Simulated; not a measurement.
# F4Ge, PBEsol: a self-consistent calculation at fixed positions

Program: an electronic-structure code (development build), plane waves with its own PAW datasets. The cell is strained, with displaced atoms. It was generated, and needn't be a real material.

## Input

Lengths are in Å, energies in eV and positions fractional. Keys for the starting density, mixing and convergence are left out.

```yaml
crystal:
  lattice:
    - [-2.723347, 2.72927, 2.750558]
    - [2.72422, -2.722964, 2.745123]
    - [2.730692, 2.730308, -2.744251]
  atoms:
    - { symbol: F, position: [0.374053, 0.393605, 0.35704] }
    - { symbol: F, position: [0.613245, 0.95604, 0.964333] }
    - { symbol: F, position: [0.021658, 0.018103, 0.633016] }
    - { symbol: F, position: [0.010717, 0.676085, 0.03203] }
    - { symbol: Ge, position: [0.957255, 0.995411, 0.993026] }
kpoints:
  mp_grid: { grid: [5, 5, 5], shift: [0.5, 0.5, 0.5] }
magnetization:
  spin_polarized: false
scf:
  occupations: { method: fermi_dirac }
  lower_state_search: "off"
hamiltonian:
  pseudopotentials: { kind: paw }
  xc: pbesol
basis:
  ecutwfc: 420
```

## Result

- Free energy: -7454.5881 eV per cell, -1490.9176 eV per atom (its zero depends on the PAW datasets)
- Energy extrapolated to zero smearing: -7454.5881 eV per cell
- Valence electrons: 42
- k-points at the start of the run: 63
- Spin: not polarised

Electrons near each atom are the smooth valence density's integral over a sphere (radii in Å: F 0.96, Ge 1.40). The spheres may overlap, only waves up to 11 Å⁻¹ are summed, and the values aren't ionic charges.

| Atom | Electrons |
|---|---|
| F 1 | 6.63 |
| F 2 | 6.89 |
| F 3 | 6.64 |
| F 4 | 6.76 |
| Ge 5 | 15.56 |

Long-wave Fourier components of the smooth valence density, as its integral over the cell times exp(-iG·r), in electrons:

| h k l | d, Å | Re | Im |
|---|---|---|---|
| 1 0 0 | 3.878 | 13.3 | 1.14 |
| 0 1 0 | 3.872 | 14.8 | 2.91 |
| 1 0 -1 | 3.871 | 14.0 | 3.41 |
| 0 1 -1 | 3.869 | 14.1 | -0.48 |
| 0 0 1 | 3.864 | 14.4 | 0.34 |
| 1 -1 0 | 3.854 | 15.9 | 2.89 |
| 1 1 -1 | 2.748 | -6.94 | 4.08 |
| 1 -1 1 | 2.730 | -4.53 | 1.73 |
| 1 -1 -1 | 2.727 | -1.78 | 1.54 |
| 1 1 0 | 2.241 | 6.63 | 11.8 |
| 2 0 -1 | 2.239 | 3.91 | -5.66 |
| 1 1 -2 | 2.237 | 6.63 | 11.3 |
| 0 2 -1 | 2.236 | 2.66 | -6.96 |
| 1 0 1 | 2.235 | 4.91 | 11.5 |

This state isn't known to be the ground state.
